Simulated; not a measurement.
# O10Gd3Re2, PBE: a self-consistent calculation at fixed positions

Program: an electronic-structure code (development build), plane waves with its own PAW datasets. The cell is a slab in vacuum. It was generated, and needn't be a real material.

## Input

Lengths are in Å, energies in eV and positions fractional. Keys for the starting density, mixing and convergence are left out.

```yaml
crystal:
  lattice:
    - [7.660515, 0.0, 0.0]
    - [1.054769, 8.049383, 0.0]
    - [0.0, 0.0, 20.167135]
  atoms:
    - { symbol: O, position: [0.214071, 0.214013, 0.57852219] }
    - { symbol: O, position: [0.516139, 0.312614, 0.42147782] }
    - { symbol: O, position: [0.065792, 0.540268, 0.54469636] }
    - { symbol: O, position: [0.663334, 0.007772, 0.44986487] }
    - { symbol: Gd, position: [0.362198, 0.006528, 0.50035438] }
    - { symbol: Gd, position: [0.373285, 0.516383, 0.49651671] }
    - { symbol: O, position: [0.15013, 0.303044, 0.45427873] }
    - { symbol: O, position: [0.551287, 0.735009, 0.55626037] }
    - { symbol: O, position: [0.580426, 0.242298, 0.54366317] }
    - { symbol: O, position: [0.165869, 0.778581, 0.44559696] }
    - { symbol: Gd, position: [0.860645, 0.768172, 0.49923259] }
    - { symbol: Re, position: [0.999507, 0.309019, 0.53276331] }
    - { symbol: Re, position: [0.734065, 0.211562, 0.46832916] }
    - { symbol: O, position: [0.794408, 0.448917, 0.48330061] }
    - { symbol: O, position: [0.926525, 0.077155, 0.51861217] }
kpoints:
  mp_grid: { grid: [3, 3, 1], shift: [0.0, 0.5, 0.0] }
magnetization:
  spin_polarized: false
scf:
  occupations: { method: fermi_dirac }
  lower_state_search: "off"
hamiltonian:
  pseudopotentials: { kind: paw }
  xc: pbe
efield:
  axis: 3
  dipole_correction: true
basis:
  ecutwfc: 420
```

## Result

- Free energy: -55385.5494 eV per cell, -3692.3700 eV per atom (its zero depends on the PAW datasets)
- Energy extrapolated to zero smearing: -55384.2360 eV per cell
- Valence electrons: 144
- k-points at the start of the run: 5
- Spin: not polarised

Electrons near each atom are the smooth valence density's integral over a sphere (radii in Å: O 0.95, Gd 1.40, Re 1.40). The spheres may overlap, only waves up to 11 Å⁻¹ are summed, and the values aren't ionic charges.

| Atom | Electrons |
|---|---|
| O 1 | 5.56 |
| O 2 | 5.55 |
| O 3 | 5.59 |
| O 4 | 5.71 |
| Gd 5 | 15.58 |
| Gd 6 | 15.58 |
| O 7 | 5.51 |
| O 8 | 5.40 |
| O 9 | 5.55 |
| O 10 | 5.41 |
| Gd 11 | 15.59 |
| Re 12 | 13.90 |
| Re 13 | 14.24 |
| O 14 | 5.61 |
| O 15 | 5.66 |

Long-wave Fourier components of the smooth valence density, as its integral over the cell times exp(-iG·r), in electrons:

| h k l | d, Å | Re | Im |
|---|---|---|---|
| 0 0 1 | 20.167 | -138 | -0.45 |
| 0 0 2 | 10.084 | 123 | 0.84 |
| 0 1 0 | 8.049 | -2.10 | -22.6 |
| 1 0 0 | 7.596 | 0.79 | 2.25 |
| 0 1 1 | 7.476 | 1.70 | 19.1 |
| 0 1 -1 | 7.476 | 2.19 | 22.4 |
| 1 0 1 | 7.108 | 2.11 | 1.27 |
| 1 0 -1 | 7.108 | -4.55 | -6.63 |
| 0 0 3 | 6.722 | -100 | -1.12 |
| 0 1 2 | 6.291 | -1.11 | -12.5 |
| 0 1 -2 | 6.291 | -1.96 | -18.9 |
| 1 0 2 | 6.067 | -3.52 | -3.23 |
| 1 0 -2 | 6.067 | 8.20 | 10.8 |
| 1 1 0 | 5.922 | -4.38 | 7.20 |

This state isn't known to be the ground state.
